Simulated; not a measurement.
# Sr2Pt4, a composed functional: a self-consistent calculation at fixed positions

Program: an electronic-structure code (development build), plane waves with its own PAW datasets. The cell is a known structure type with other elements put in, then strained and with its atoms displaced. It was generated, and needn't be a real material.

## Input

Lengths are in Å, energies in eV and positions fractional. Keys for the starting density, mixing and convergence are left out.

```yaml
crystal:
  lattice:
    - [-0.029118, 3.957298, 3.981292]
    - [3.926709, -0.005287, 3.957461]
    - [3.91237, 3.919129, 0.009052]
  atoms:
    - { symbol: Sr, position: [0.996723, 0.037099, 0.96125] }
    - { symbol: Sr, position: [0.222668, 0.251271, 0.227497] }
    - { symbol: Pt, position: [0.632634, 0.62911, 0.628147] }
    - { symbol: Pt, position: [0.094747, 0.665028, 0.668709] }
    - { symbol: Pt, position: [0.652781, 0.606212, 0.119878] }
    - { symbol: Pt, position: [0.547987, 0.155071, 0.593628] }
kpoints:
  mp_grid: { grid: [4, 4, 4], shift: [0.5, 0.0, 0.0] }
magnetization:
  spin_polarized: false
scf:
  occupations: { method: fermi_dirac, width: 0.119 }
  lower_state_search: "off"
hamiltonian:
  pseudopotentials: { kind: paw }
  xc: { exchange: { b88: 0.77, pbe: 0.23 }, correlation: pbe }
basis:
  ecutwfc: 420
```

## Result

- Free energy: -57329.1543 eV per cell, -9554.8591 eV per atom (its zero depends on the PAW datasets)
- Energy extrapolated to zero smearing: -57329.0753 eV per cell
- Valence electrons: 92
- k-points at the start of the run: 32
- Spin: not polarised

Electrons near each atom are the smooth valence density's integral over a sphere (radii in Å: Sr 1.40, Pt 1.40). The spheres may overlap, only waves up to 11 Å⁻¹ are summed, and the values aren't ionic charges.

| Atom | Electrons |
|---|---|
| Sr 1 | 8.19 |
| Sr 2 | 8.17 |
| Pt 3 | 16.98 |
| Pt 4 | 17.04 |
| Pt 5 | 17.07 |
| Pt 6 | 17.01 |

Long-wave Fourier components of the smooth valence density, as its integral over the cell times exp(-iG·r), in electrons:

| h k l | d, Å | Re | Im |
|---|---|---|---|
| 1 0 0 | 4.592 | -11.8 | 12.1 |
| 0 1 0 | 4.556 | -13.8 | 11.4 |
| 1 1 1 | 4.547 | -11.6 | -14.0 |
| 0 0 1 | 4.533 | -10.8 | 15.9 |
| 1 1 0 | 3.965 | -4.89 | -2.84 |
| 1 0 1 | 3.941 | 10.7 | 2.55 |
| 0 1 1 | 3.934 | -9.37 | 0.95 |
| 2 1 1 | 2.807 | 3.40 | 11.5 |
| 1 -1 0 | 2.800 | 10.9 | -12.1 |
| 1 0 -1 | 2.798 | 9.08 | -0.68 |
| 1 2 1 | 2.787 | 6.79 | -6.10 |
| 0 1 -1 | 2.783 | 8.51 | 0.55 |
| 1 1 2 | 2.769 | 3.62 | 4.62 |
| 2 1 0 | 2.398 | 21.2 | 10.5 |

This state isn't known to be the ground state.
